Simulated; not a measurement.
# Gd4Ge8Ni4, PBE: a self-consistent calculation at fixed positions

Program: an electronic-structure code (development build), plane waves with its own PAW datasets. The cell is disordered. It was generated, and needn't be a real material.

## Input

Lengths are in Å, energies in eV and positions fractional. Keys for the starting density, mixing and convergence are left out.

```yaml
crystal:
  lattice:
    - [6.834052, 1.347424, 0.748005]
    - [-2.398323, 7.537422, -0.757756]
    - [0.657392, 0.069382, 6.132408]
  atoms:
    - { symbol: Gd, position: [0.532544, 0.607892, 0.03189] }
    - { symbol: Gd, position: [0.214952, 0.20297, 0.319325] }
    - { symbol: Gd, position: [0.035198, 0.518579, 0.115949] }
    - { symbol: Gd, position: [0.608358, 0.434712, 0.489205] }
    - { symbol: Ge, position: [0.924834, 0.782936, 0.885902] }
    - { symbol: Ge, position: [0.226654, 0.562799, 0.503839] }
    - { symbol: Ge, position: [0.47065, 0.771038, 0.650673] }
    - { symbol: Ge, position: [0.181813, 0.954198, 0.645969] }
    - { symbol: Ge, position: [0.906784, 0.075191, 0.067899] }
    - { symbol: Ge, position: [0.230521, 0.255237, 0.798172] }
    - { symbol: Ge, position: [0.512957, 0.08337, 0.728175] }
    - { symbol: Ge, position: [0.941417, 0.376309, 0.68345] }
    - { symbol: Ni, position: [0.264267, 0.890489, 0.00449] }
    - { symbol: Ni, position: [0.681359, 0.271694, 0.997922] }
    - { symbol: Ni, position: [0.463292, 0.927039, 0.323422] }
    - { symbol: Ni, position: [0.803431, 0.92762, 0.538116] }
kpoints:
  mp_grid: { grid: [3, 3, 3], shift: [0.5, 0.0, 0.5] }
magnetization:
  spin_polarized: false
scf:
  occupations: { method: fermi_dirac }
  lower_state_search: "off"
hamiltonian:
  pseudopotentials: { kind: paw }
  xc: pbe
basis:
  ecutwfc: 420
```

## Result

- Free energy: -95019.6084 eV per cell, -5938.7255 eV per atom (its zero depends on the PAW datasets)
- Energy extrapolated to zero smearing: -95017.8976 eV per cell
- Valence electrons: 256
- k-points at the start of the run: 14
- Spin: not polarised

Electrons near each atom are the smooth valence density's integral over a sphere (radii in Å: Gd 1.40, Ge 1.40, Ni 1.38). The spheres may overlap, only waves up to 11 Å⁻¹ are summed, and the values aren't ionic charges.

| Atom | Electrons |
|---|---|
| Gd 1 | 15.89 |
| Gd 2 | 15.91 |
| Gd 3 | 15.90 |
| Gd 4 | 15.91 |
| Ge 5 | 12.98 |
| Ge 6 | 13.06 |
| Ge 7 | 13.25 |
| Ge 8 | 13.24 |
| Ge 9 | 12.83 |
| Ge 10 | 13.14 |
| Ge 11 | 13.12 |
| Ge 12 | 13.04 |
| Ni 13 | 17.56 |
| Ni 14 | 17.52 |
| Ni 15 | 17.41 |
| Ni 16 | 17.23 |

Long-wave Fourier components of the smooth valence density, as its integral over the cell times exp(-iG·r), in electrons:

| h k l | d, Å | Re | Im |
|---|---|---|---|
| 0 1 0 | 7.852 | 20.8 | -1.21 |
| 1 0 0 | 6.811 | -11.0 | -16.0 |
| 0 0 1 | 6.001 | 4.74 | 19.8 |
| 1 -1 0 | 5.422 | -14.5 | 1.55 |
| 1 0 1 | 5.032 | 11.9 | 11.2 |
| 0 1 -1 | 4.998 | -1.71 | -11.5 |
| 1 1 0 | 4.907 | 0.55 | -21.6 |
| 0 1 1 | 4.567 | -5.58 | 4.30 |
| 1 -1 1 | 4.564 | -2.03 | -18.2 |
| 1 0 -1 | 4.112 | 20.0 | 2.80 |
| 1 1 1 | 3.971 | 16.6 | -4.31 |
| 0 2 0 | 3.926 | 17.4 | 28.7 |
| 1 1 -1 | 3.647 | 25.9 | -7.45 |
| 1 -1 -1 | 3.638 | -20.1 | -21.9 |

This state isn't known to be the ground state.
